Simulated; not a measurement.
# TiNaS2, a composed functional: a self-consistent calculation at fixed positions

Program: an electronic-structure code (development build), plane waves with its own PAW datasets. The cell is strained, with displaced atoms. It was generated, and needn't be a real material.

## Input

Lengths are in Å, energies in eV and positions fractional. Keys for the starting density, mixing and convergence are left out.

```yaml
crystal:
  lattice:
    - [1.717035, 2.953284, -0.004525]
    - [-1.711818, 2.950272, -0.006145]
    - [-1.710353, 0.970235, 6.734556]
  atoms:
    - { symbol: Ti, position: [0.024476, 0.947309, 0.004307], spin: 1.0 }
    - { symbol: Na, position: [0.492356, 0.962978, 0.511813], spin: 0.0 }
    - { symbol: S, position: [0.276628, 0.467439, 0.782193], spin: 0.0 }
    - { symbol: S, position: [0.771918, 0.569991, 0.157041], spin: 0.0 }
kpoints:
  mp_grid: { grid: [6, 6, 3], shift: [0, 0, 0] }
magnetization:
  spin_polarized: true
scf:
  occupations: { method: fermi_dirac }
hamiltonian:
  pseudopotentials: { kind: paw }
  xc:
    exchange: hjs_pbesol
    correlation: pbesol
    exx: { coeff: 0.212, omega: 0.2 }
basis:
  ecutwfc: 420
```

## Result

- Free energy: -5742.1696 eV per cell, -1435.5424 eV per atom (its zero depends on the PAW datasets)
- Energy extrapolated to zero smearing: -5742.1619 eV per cell
- Valence electrons: 33
- k-points at the start of the run: 56
- Spin: collinear
- Total spin moment of the cell: about 0.9 μB

Electrons near each atom are the smooth valence density's integral over a sphere (radii in Å: Ti 1.40, Na 1.40, S 1.32). The spheres may overlap, only waves up to 11 Å⁻¹ are summed, and the values aren't ionic charges. The spin moments are the program's own, from other spheres that don't overlap.

| Atom | Electrons | Spin moment, μB |
|---|---|---|
| Ti 1 | 11.64 | 0.52 |
| Na 2 | 8.35 | 0.01 |
| S 3 | 5.52 | -0.01 |
| S 4 | 5.85 | 0.00 |

Long-wave Fourier components of the smooth valence density, as its integral over the cell times exp(-iG·r), in electrons:

| h k l | d, Å | Re | Im |
|---|---|---|---|
| 0 0 1 | 6.737 | 6.30 | 1.14 |
| 0 0 2 | 3.369 | 10.5 | -3.20 |
| 1 0 0 | 2.935 | 0.43 | -1.41 |
| 0 1 1 | 2.930 | -0.03 | 1.09 |
| 1 1 0 | 2.922 | -0.82 | -0.11 |
| 1 0 -1 | 2.848 | 9.14 | 1.51 |
| 0 1 0 | 2.845 | 8.35 | 4.40 |
| 1 1 1 | 2.831 | 8.44 | 2.80 |
| 1 0 1 | 2.558 | 16.0 | -1.14 |
| 0 1 2 | 2.553 | 15.5 | 3.17 |
| 1 1 -1 | 2.553 | 14.5 | 2.13 |
| 1 0 -2 | 2.393 | -1.94 | -0.59 |
| 0 1 -1 | 2.393 | -2.19 | 0.96 |
| 1 1 2 | 2.380 | -1.53 | -0.16 |

This state isn't known to be the ground state.
